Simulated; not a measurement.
# N8, PBE: a self-consistent calculation at fixed positions

Program: an electronic-structure code (development build), plane waves with its own PAW datasets. The cell is strained, with displaced atoms. It was generated, and needn't be a real material.

## Input

Lengths are in Å, energies in eV and positions fractional. Keys for the starting density, mixing and convergence are left out.

```yaml
crystal:
  lattice:
    - [5.73678398, -0.01777187, 0.00253664]
    - [-0.01777187, 5.63439159, -0.02617677]
    - [0.00253664, -0.02617677, 5.62366322]
  atoms:
    - { symbol: "N", position: [0.0486416, 0.05394801, 0.05450483] }
    - { symbol: "N", position: [0.44282303, 0.93680884, 0.56560158] }
    - { symbol: "N", position: [0.55955234, 0.45408849, 0.94689716] }
    - { symbol: "N", position: [0.94812697, 0.54784952, 0.45847435] }
    - { symbol: "N", position: [0.94741046, 0.94774625, 0.95003777] }
    - { symbol: "N", position: [0.55734559, 0.05422348, 0.45324434] }
    - { symbol: "N", position: [0.45337589, 0.56394272, 0.05863839] }
    - { symbol: "N", position: [0.0415763, 0.45543724, 0.56140304] }
kpoints:
  mp_grid: { grid: [3, 3, 3], shift: [0.5, 0.0, 0.0] }
magnetization:
  spin_polarized: false
scf:
  occupations: { method: fermi_dirac }
  lower_state_search: "off"
hamiltonian:
  pseudopotentials: { kind: paw }
  xc: pbe
basis:
  ecutwfc: 420
```

## Result

- Free energy: -3069.0056 eV per cell, -383.6257 eV per atom (its zero depends on the PAW datasets)
- Energy extrapolated to zero smearing: -3069.0056 eV per cell
- Valence electrons: 40
- k-points at the start of the run: 14
- Spin: not polarised

Electrons near each atom are the smooth valence density's integral over a sphere (radii in Å: N 1.02). The spheres may overlap, only waves up to 11 Å⁻¹ are summed, and the values aren't ionic charges.

| Atom | Electrons |
|---|---|
| N 1 | 5.87 |
| N 2 | 5.42 |
| N 3 | 5.64 |
| N 4 | 6.15 |
| N 5 | 5.87 |
| N 6 | 5.42 |
| N 7 | 5.64 |
| N 8 | 6.15 |

Long-wave Fourier components of the smooth valence density, as its integral over the cell times exp(-iG·r), in electrons:

| h k l | d, Å | Re | Im |
|---|---|---|---|
| 1 0 0 | 5.737 | 0.29 | 0.72 |
| 0 1 0 | 5.634 | -0.22 | 0.74 |
| 0 0 1 | 5.623 | 0.02 | 0.74 |
| 1 -1 0 | 4.032 | -0.41 | 0.18 |
| 1 0 1 | 4.018 | -0.17 | 0.17 |
| 1 0 -1 | 4.014 | -0.16 | -0.06 |
| 1 1 0 | 4.007 | 0.30 | -1.05 |
| 0 1 -1 | 3.999 | 0.61 | 0.20 |
| 0 1 1 | 3.962 | 0.27 | -0.02 |
| 1 -1 1 | 3.288 | 23.8 | -0.64 |
| 1 1 -1 | 3.273 | 22.8 | 0.45 |
| 1 -1 -1 | 3.266 | 23.1 | 1.23 |
| 1 1 1 | 3.254 | 23.1 | -1.23 |
| 2 0 0 | 2.868 | 19.6 | 0.06 |

This state isn't known to be the ground state.
